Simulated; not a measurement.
# O8Cr4Mn2, PBE +U: a self-consistent calculation at fixed positions

Program: an electronic-structure code (development build), plane waves with its own PAW datasets. The cell is a known structure type with other elements put in, at an estimated volume. It was generated, and needn't be a real material.

## Input

Lengths are in Å, energies in eV and positions fractional. Keys for the starting density, mixing and convergence are left out.

```yaml
crystal:
  lattice:
    - [0.0, 4.1298847, 4.1298847]
    - [4.1298847, 0.0, 4.1298847]
    - [4.1298847, 4.1298847, 0.0]
  atoms:
    - { symbol: O, position: [0.375, 0.375, 0.375] }
    - { symbol: O, position: [0.375, 0.875, 0.875] }
    - { symbol: O, position: [0.375, 0.375, 0.875] }
    - { symbol: O, position: [0.875, 0.375, 0.875] }
    - { symbol: O, position: [0.875, 0.375, 0.375] }
    - { symbol: O, position: [0.875, 0.875, 0.875] }
    - { symbol: O, position: [0.375, 0.875, 0.375] }
    - { symbol: O, position: [0.875, 0.875, 0.375] }
    - { symbol: Cr, position: [0.625, 0.625, 0.625], spin: 3.0 }
    - { symbol: Cr, position: [0.125, 0.625, 0.625], spin: 3.0 }
    - { symbol: Cr, position: [0.625, 0.625, 0.125], spin: 3.0 }
    - { symbol: Cr, position: [0.625, 0.125, 0.625], spin: 3.0 }
    - { symbol: Mn, position: [0.0, 0.0, 0.0], spin: -4.5 }
    - { symbol: Mn, position: [0.25, 0.25, 0.25], spin: -4.5 }
kpoints:
  mp_grid: { grid: [4, 4, 4], shift: [0.0, 0.0, 0.0] }
magnetization:
  spin_polarized: true
scf:
  occupations: { method: fermi_dirac }
hamiltonian:
  pseudopotentials: { kind: paw }
  xc: pbe
  hubbard: { projectors: atomic, sites: [{ species: Cr, l: d, u_eff: 2.69 }] }
basis:
  ecutwfc: 420
```

## Result

- Free energy: -25842.9965 eV per cell, -1845.9283 eV per atom (its zero depends on the PAW datasets)
- Energy extrapolated to zero smearing: -25842.9775 eV per cell
- Valence electrons: 134
- k-points at the start of the run: 36 (the crystal's symmetry wasn't imposed)
- Spin: collinear
- Total spin moment of the cell: about 0.0 μB

Electrons near each atom are the smooth valence density's integral over a sphere (radii in Å: O 0.95, Cr 1.40, Mn 1.40). The spheres may overlap, only waves up to 11 Å⁻¹ are summed, and the values aren't ionic charges. The spin moments are the program's own, from other spheres that don't overlap.

| Atom | Electrons | Spin moment, μB |
|---|---|---|
| O 1 | 5.79 | -0.03 |
| O 2 | 5.79 | -0.01 |
| O 3 | 5.79 | 0.01 |
| O 4 | 5.79 | 0.03 |
| O 5 | 5.79 | -0.03 |
| O 6 | 5.79 | -0.01 |
| O 7 | 5.79 | 0.01 |
| O 8 | 5.79 | 0.03 |
| Cr 9 | 13.73 | -2.62 |
| Cr 10 | 13.73 | -2.62 |
| Cr 11 | 13.73 | 2.62 |
| Cr 12 | 13.73 | 2.62 |
| Mn 13 | 16.15 | 3.04 |
| Mn 14 | 16.15 | -3.04 |

Long-wave Fourier components of the smooth valence density, as its integral over the cell times exp(-iG·r), in electrons:

| h k l | d, Å | Re | Im |
|---|---|---|---|
| 0 0 1 | 4.769 | -3.76 | 3.75 |
| 0 1 0 | 4.769 | -3.76 | 3.75 |
| 1 0 0 | 4.769 | -3.75 | 3.76 |
| 1 1 1 | 4.769 | -3.75 | -3.76 |
| 0 1 -1 | 2.920 | 20.3 | 0.00 |
| 1 0 -1 | 2.920 | 20.3 | -0.02 |
| 1 1 2 | 2.920 | 20.3 | 0.02 |
| 1 2 1 | 2.920 | 20.3 | 0.02 |
| 1 -1 0 | 2.920 | 20.3 | -0.02 |
| 2 1 1 | 2.920 | 20.3 | 0.00 |
| 0 1 2 | 2.490 | 20.7 | 20.7 |
| 0 2 1 | 2.490 | 20.7 | 20.7 |
| 1 0 2 | 2.490 | 20.7 | 20.7 |
| 1 1 -1 | 2.490 | 20.7 | -20.7 |

This state isn't known to be the ground state.
